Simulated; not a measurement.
# Ge2O10Na2Ta2, a composed functional: a self-consistent calculation at fixed positions

Program: an electronic-structure code (development build), plane waves with its own PAW datasets. The cell is strained, with displaced atoms. It was generated, and needn't be a real material.

## Input

Lengths are in Å, energies in eV and positions fractional. Keys for the starting density, mixing and convergence are left out.

```yaml
crystal:
  lattice:
    - [3.516718, 4.599608, -0.016884]
    - [3.433216, -4.535511, -0.007148]
    - [3.181435, 0.036456, -6.817469]
  atoms:
    - { symbol: Ge, position: [0.316118, 0.681544, 0.758425] }
    - { symbol: Ge, position: [0.688131, 0.328509, 0.247136] }
    - { symbol: O, position: [0.309899, 0.885871, 0.892608] }
    - { symbol: O, position: [0.107317, 0.698383, 0.619164] }
    - { symbol: O, position: [0.694563, 0.104619, 0.12268] }
    - { symbol: O, position: [0.895924, 0.29849, 0.386784] }
    - { symbol: Na, position: [0.328321, 0.669938, 0.25595] }
    - { symbol: Na, position: [0.666727, 0.318528, 0.753563] }
    - { symbol: O, position: [0.075897, 0.935883, 0.238579] }
    - { symbol: O, position: [0.933295, 0.066605, 0.74675] }
    - { symbol: Ta, position: [0.005447, 0.00302, 0.998135] }
    - { symbol: Ta, position: [0.992239, 0.990023, 0.498801] }
    - { symbol: O, position: [0.641269, 0.752102, 0.589816] }
    - { symbol: O, position: [0.248418, 0.366808, 0.909596] }
    - { symbol: O, position: [0.359438, 0.233845, 0.411674] }
    - { symbol: O, position: [0.75811, 0.626715, 0.091938] }
kpoints:
  mp_grid: { grid: [4, 4, 3], shift: [0.5, 0.0, 0.5] }
magnetization:
  spin_polarized: false
scf:
  occupations: { method: methfessel_paxton, width: 0.1012 }
  lower_state_search: "off"
hamiltonian:
  pseudopotentials: { kind: paw }
  xc: { exchange: b88, correlation: vwn5 }
basis:
  ecutwfc: 420
```

## Result

- Free energy: -37569.6608 eV per cell, -2348.1038 eV per atom (its zero depends on the PAW datasets)
- Energy extrapolated to zero smearing: -37569.6608 eV per cell
- Valence electrons: 132
- k-points at the start of the run: 24
- Spin: not polarised

Electrons near each atom are the smooth valence density's integral over a sphere (radii in Å: Ge 1.40, O 0.95, Na 1.40, Ta 1.40). The spheres may overlap, only waves up to 11 Å⁻¹ are summed, and the values aren't ionic charges.

| Atom | Electrons |
|---|---|
| Ge 1 | 14.70 |
| Ge 2 | 14.86 |
| O 3 | 5.83 |
| O 4 | 5.78 |
| O 5 | 5.79 |
| O 6 | 5.78 |
| Na 7 | 8.27 |
| Na 8 | 8.27 |
| O 9 | 5.83 |
| O 10 | 5.80 |
| Ta 11 | 11.53 |
| Ta 12 | 11.64 |
| O 13 | 5.80 |
| O 14 | 5.84 |
| O 15 | 5.78 |
| O 16 | 5.87 |

Long-wave Fourier components of the smooth valence density, as its integral over the cell times exp(-iG·r), in electrons:

| h k l | d, Å | Re | Im |
|---|---|---|---|
| 0 0 1 | 6.806 | 0.98 | -0.24 |
| 1 0 0 | 5.217 | 10.8 | -0.17 |
| 0 1 0 | 5.141 | 10.2 | 0.45 |
| 1 0 1 | 5.106 | 12.6 | -1.57 |
| 0 1 1 | 5.027 | -13.6 | 0.32 |
| 1 -1 0 | 4.567 | -0.84 | -0.59 |
| 1 -1 1 | 3.796 | -13.1 | -0.46 |
| 1 -1 -1 | 3.789 | 11.3 | -0.44 |
| 1 0 -1 | 3.574 | -16.7 | -0.79 |
| 0 1 -1 | 3.552 | 15.4 | -0.49 |
| 1 1 1 | 3.472 | -1.29 | -0.87 |
| 1 0 2 | 3.468 | 38.4 | -2.02 |
| 0 1 2 | 3.440 | 36.1 | -0.35 |
| 0 0 2 | 3.403 | -18.8 | 0.66 |

This state isn't known to be the ground state.
